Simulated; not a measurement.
# SeNd, r2SCAN: a self-consistent calculation at fixed positions

Program: an electronic-structure code (development build), plane waves with its own PAW datasets. The cell is a known structure type with other elements put in, then strained and with its atoms displaced. It was generated, and needn't be a real material.

## Input

Lengths are in Å, energies in eV and positions fractional. Keys for the starting density, mixing and convergence are left out.

```yaml
crystal:
  lattice:
    - [0.021677, 2.940159, 2.924299]
    - [2.959356, -0.048663, 2.994639]
    - [2.896882, 2.948025, 0.013811]
  atoms:
    - { symbol: Se, position: [0.502363, 0.474869, 0.489736] }
    - { symbol: Nd, position: [0.037139, 0.960308, 0.998358] }
kpoints:
  mp_grid: { grid: [5, 5, 5], shift: [0.0, 0.0, 0.0] }
magnetization:
  spin_polarized: false
scf:
  occupations: { method: tetrahedron }
hamiltonian:
  pseudopotentials: { kind: paw }
  xc: r2scan
basis:
  ecutwfc: 500
```

## Result

- Free energy: -12824.7085 eV per cell, -6412.3543 eV per atom (its zero depends on the PAW datasets)
- Valence electrons: 30
- k-points at the start of the run: 63
- Spin: not polarised

Electrons near each atom are the smooth valence density's integral over a sphere (radii in Å: Se 1.40, Nd 1.40). The spheres may overlap, only waves up to 11 Å⁻¹ are summed, and the values aren't ionic charges.

| Atom | Electrons |
|---|---|
| Se 1 | 15.28 |
| Nd 2 | 11.57 |

Long-wave Fourier components of the smooth valence density, as the integral over the cell of the density times exp(-iG·r), in electrons:

| h k l | d, Å | Re | Im |
|---|---|---|---|
| 0 1 0 | 3.471 | -4.30 | 0.04 |
| 1 1 1 | 3.397 | -3.98 | -2.24 |
| 0 0 1 | 3.374 | -4.22 | -0.68 |
| 1 0 0 | 3.363 | -4.45 | -1.57 |
| 1 0 1 | 2.968 | 17.2 | -0.89 |
| 1 1 0 | 2.951 | 17.1 | 1.65 |
| 0 1 1 | 2.916 | 16.6 | 3.99 |
| 0 1 -1 | 2.113 | 11.7 | 1.63 |
| 1 2 1 | 2.104 | 11.1 | 3.90 |
| 1 -1 0 | 2.094 | 11.2 | -3.06 |
| 2 1 1 | 2.073 | 11.3 | 0.83 |
| 1 1 2 | 2.066 | 11.2 | 2.29 |
| 1 0 -1 | 2.045 | 11.2 | -1.45 |
| 1 -1 1 | 1.807 | -4.77 | -0.33 |

This state isn't known to be the ground state. Spin polarisation was switched off, and a magnetic state may lie much lower.
